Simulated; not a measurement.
# H2Hg2O7, r2SCAN: a self-consistent calculation at fixed positions

Program: an electronic-structure code (development build), plane waves with its own PAW datasets. The cell is a crystal's, with a point defect. It was generated, and needn't be a real material.

## Input

Lengths are in Å, energies in eV and positions fractional. Keys for the starting density, mixing and convergence are left out.

```yaml
crystal:
  lattice:
    - [0.004866, 5.945002, 0.002264]
    - [5.623029, -2.967893, -0.007244]
    - [2.009476, -0.00014, -4.67767]
  atoms:
    - { symbol: H, position: [0.18653, 0.001006, 0.754709] }
    - { symbol: H, position: [0.805116, 0.998058, 0.246168] }
    - { symbol: Hg, position: [0.494588, 0.501585, 0.005109] }
    - { symbol: Hg, position: [0.995942, 0.500426, 0.49158] }
    - { symbol: O, position: [0.189745, 0.19336, 0.97063] }
    - { symbol: O, position: [9.0e-06, 0.803304, 0.527651] }
    - { symbol: O, position: [0.809854, 0.807493, 0.026536] }
    - { symbol: O, position: [0.008236, 0.193842, 0.470626] }
    - { symbol: O, position: [0.477631, 0.224821, 0.524516] }
    - { symbol: O, position: [0.520338, 0.76517, 0.47637] }
    - { symbol: O, position: [0.742779, 0.227239, 0.027582] }
kpoints:
  mp_grid: { grid: [4, 4, 4], shift: [0.0, 0.0, 0.5] }
magnetization:
  spin_polarized: false
scf:
  occupations: { method: fermi_dirac }
  lower_state_search: "off"
hamiltonian:
  pseudopotentials: { kind: paw }
  xc: r2scan
basis:
  ecutwfc: 500
```

## Result

- Free energy: -31634.5728 eV per cell, -2875.8703 eV per atom (its zero depends on the PAW datasets)
- Energy extrapolated to zero smearing: -31634.2840 eV per cell
- Valence electrons: 84
- k-points at the start of the run: 32
- Spin: not polarised

Electrons near each atom are the smooth valence density's integral over a sphere (radii in Å: H 0.66, Hg 1.40, O 0.95). The spheres may overlap, only waves up to 11 Å⁻¹ are summed, and the values aren't ionic charges.

| Atom | Electrons |
|---|---|
| H 1 | 0.32 |
| H 2 | 0.34 |
| Hg 3 | 18.53 |
| Hg 4 | 18.57 |
| O 5 | 5.33 |
| O 6 | 5.36 |
| O 7 | 5.35 |
| O 8 | 5.33 |
| O 9 | 5.20 |
| O 10 | 5.21 |
| O 11 | 5.21 |

Long-wave Fourier components of the smooth valence density, as its integral over the cell times exp(-iG·r), in electrons:

| h k l | d, Å | Re | Im |
|---|---|---|---|
| 0 1 0 | 5.166 | -22.0 | -5.11 |
| 1 0 0 | 5.157 | 4.31 | 4.99 |
| 1 -1 0 | 5.149 | 9.94 | 0.71 |
| 0 0 1 | 4.676 | -5.25 | -2.20 |
| 0 1 1 | 4.452 | 0.26 | -3.84 |
| 1 0 1 | 3.863 | -22.2 | 4.11 |
| 1 -1 -1 | 3.862 | 26.4 | 0.55 |
| 1 0 -1 | 3.167 | -25.9 | 4.27 |
| 1 -1 1 | 3.164 | 30.6 | 2.54 |
| 1 1 1 | 3.028 | 21.5 | 0.94 |
| 1 -2 -1 | 3.025 | -24.8 | -4.98 |
| 1 1 0 | 2.982 | -1.52 | 0.73 |
| 1 -2 0 | 2.978 | 4.10 | -4.67 |
| 2 -1 0 | 2.973 | -20.0 | -6.13 |

This state isn't known to be the ground state.
